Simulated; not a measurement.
# Sr3P2, a composed functional: a self-consistent calculation at fixed positions

Program: an electronic-structure code (development build), plane waves with its own PAW datasets. The cell is a known structure type with other elements put in, at an estimated volume, with no exact symmetry. It was generated, and needn't be a real material.

## Input

Lengths are in Å, energies in eV and positions fractional. Keys for the starting density, mixing and convergence are left out.

```yaml
crystal:
  lattice:
    - [5.13901565, 0.01955685, 0.10239104]
    - [0.01955685, 5.1377268, -0.04202502]
    - [0.10239104, -0.04202502, 5.19403767]
  atoms:
    - { symbol: Sr, position: [0.010349, 0.493558, 0.500596] }
    - { symbol: Sr, position: [0.504537, 0.003977, 0.504031] }
    - { symbol: Sr, position: [0.504313, 0.497749, 0.007066] }
    - { symbol: P, position: [0.495813, 0.495939, 0.492472] }
    - { symbol: P, position: [0.003911, 0.999562, 0.996136] }
kpoints:
  mp_grid: { grid: [4, 4, 4], shift: [0.0, 0.0, 0.0] }
magnetization:
  spin_polarized: false
scf:
  occupations: { method: cold, width: 0.0289 }
  lower_state_search: "off"
hamiltonian:
  pseudopotentials: { kind: paw }
  xc: { exchange: r2scan, correlation: pbe }
basis:
  ecutwfc: 500
```

## Result

- Free energy: -12185.1237 eV per cell, -2437.0247 eV per atom (its zero depends on the PAW datasets)
- Energy extrapolated to zero smearing: -12185.1237 eV per cell
- Valence electrons: 40
- k-points at the start of the run: 36
- Spin: not polarised

Electrons near each atom are the smooth valence density's integral over a sphere (radii in Å: Sr 1.40, P 1.39). The spheres may overlap, only waves up to 11 Å⁻¹ are summed, and the values aren't ionic charges.

| Atom | Electrons |
|---|---|
| Sr 1 | 8.24 |
| Sr 2 | 8.24 |
| Sr 3 | 8.22 |
| P 4 | 5.26 |
| P 5 | 4.20 |

Long-wave Fourier components of the smooth valence density, as its integral over the cell times exp(-iG·r), in electrons:

| h k l | d, Å | Re | Im |
|---|---|---|---|
| 0 0 1 | 5.190 | -7.43 | -0.21 |
| 0 1 0 | 5.137 | -7.39 | -0.67 |
| 1 0 0 | 5.136 | -7.40 | -0.28 |
| 1 0 1 | 3.725 | -0.01 | 0.73 |
| 0 1 -1 | 3.682 | -0.07 | -0.21 |
| 1 1 0 | 3.647 | -0.11 | 0.47 |
| 0 1 1 | 3.621 | -0.15 | 0.95 |
| 1 -1 0 | 3.617 | -0.13 | 0.31 |
| 1 0 -1 | 3.580 | -0.19 | 0.04 |
| 1 -1 1 | 3.025 | 13.8 | -1.15 |
| 1 1 1 | 3.007 | 13.8 | -0.97 |
| 1 1 -1 | 2.961 | 13.5 | -0.17 |
| 1 -1 -1 | 2.914 | 13.2 | -0.34 |
| 0 0 2 | 2.595 | 13.9 | -0.33 |

This state isn't known to be the ground state.
